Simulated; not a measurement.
# Si4Sm2Ag4, PBE: a self-consistent calculation at fixed positions

Program: an electronic-structure code (development build), plane waves with its own PAW datasets. The cell is a slab in vacuum. It was generated, and needn't be a real material.

## Input

Lengths are in Å, energies in eV and positions fractional. Keys for the starting density, mixing and convergence are left out.

```yaml
crystal:
  lattice:
    - [4.228936, 0.0, 0.0]
    - [2.11648, -5.819931, 0.0]
    - [0.0, 0.0, 18.725019]
  atoms:
    - { symbol: Si, position: [0.373156, 0.312088, 0.055082] }
    - { symbol: Si, position: [0.206508, 0.592194, 0.262465] }
    - { symbol: Si, position: [0.512353, 0.9352, 0.09084] }
    - { symbol: Si, position: [0.381514, 0.150304, 0.306234] }
    - { symbol: Sm, position: [0.865865, 0.268652, 0.177717] }
    - { symbol: Sm, position: [0.717015, 0.533618, 0.382037] }
    - { symbol: Ag, position: [0.137477, 0.665922, 0.119369] }
    - { symbol: Ag, position: [0.994729, 0.93772, 0.334229] }
    - { symbol: Ag, position: [0.705621, 0.551723, 0.041644] }
    - { symbol: Ag, position: [0.609881, 0.797201, 0.230797] }
kpoints:
  mp_grid: { grid: [5, 3, 1], shift: [0.5, 0.0, 0.0] }
magnetization:
  spin_polarized: false
scf:
  occupations: { method: fermi_dirac }
  lower_state_search: "off"
hamiltonian:
  pseudopotentials: { kind: paw }
  xc: pbe
basis:
  ecutwfc: 420
```

## Result

- Free energy: -49384.7585 eV per cell, -4938.4758 eV per atom (its zero depends on the PAW datasets)
- Energy extrapolated to zero smearing: -49383.9000 eV per cell
- Valence electrons: 124
- k-points at the start of the run: 8
- Spin: not polarised

Electrons near each atom are the smooth valence density's integral over a sphere (radii in Å: Si 1.40, Sm 1.40, Ag 1.40). The spheres may overlap, only waves up to 11 Å⁻¹ are summed, and the values aren't ionic charges.

| Atom | Electrons |
|---|---|
| Si 1 | 3.48 |
| Si 2 | 3.45 |
| Si 3 | 3.36 |
| Si 4 | 3.29 |
| Sm 5 | 13.67 |
| Sm 6 | 13.66 |
| Ag 7 | 18.31 |
| Ag 8 | 18.26 |
| Ag 9 | 18.30 |
| Ag 10 | 18.31 |

Long-wave Fourier components of the smooth valence density, as the integral over the cell of the density times exp(-iG·r), in electrons:

| h k l | d, Å | Re | Im |
|---|---|---|---|
| 0 0 1 | 18.725 | 25.3 | -88.1 |
| 0 0 2 | 9.363 | -19.4 | -15.1 |
| 0 0 3 | 6.242 | 12.1 | -18.7 |
| 0 1 0 | 5.820 | -17.2 | 29.8 |
| 0 1 1 | 5.558 | 2.58 | 7.22 |
| 0 1 -1 | 5.558 | -41.2 | 4.56 |
| 0 1 2 | 4.943 | -21.2 | 9.96 |
| 0 1 -2 | 4.943 | -27.5 | -22.1 |
| 0 0 4 | 4.681 | -15.4 | -15.9 |
| 0 1 3 | 4.257 | 4.76 | 32.1 |
| 0 1 -3 | 4.257 | -1.60 | -20.3 |
| 1 1 0 | 3.975 | 8.60 | -18.3 |
| 1 0 0 | 3.974 | 9.80 | 27.0 |
| 1 1 1 | 3.889 | -12.9 | -9.37 |

This state isn't known to be the ground state. Spin polarisation was switched off, and a magnetic state may lie much lower.
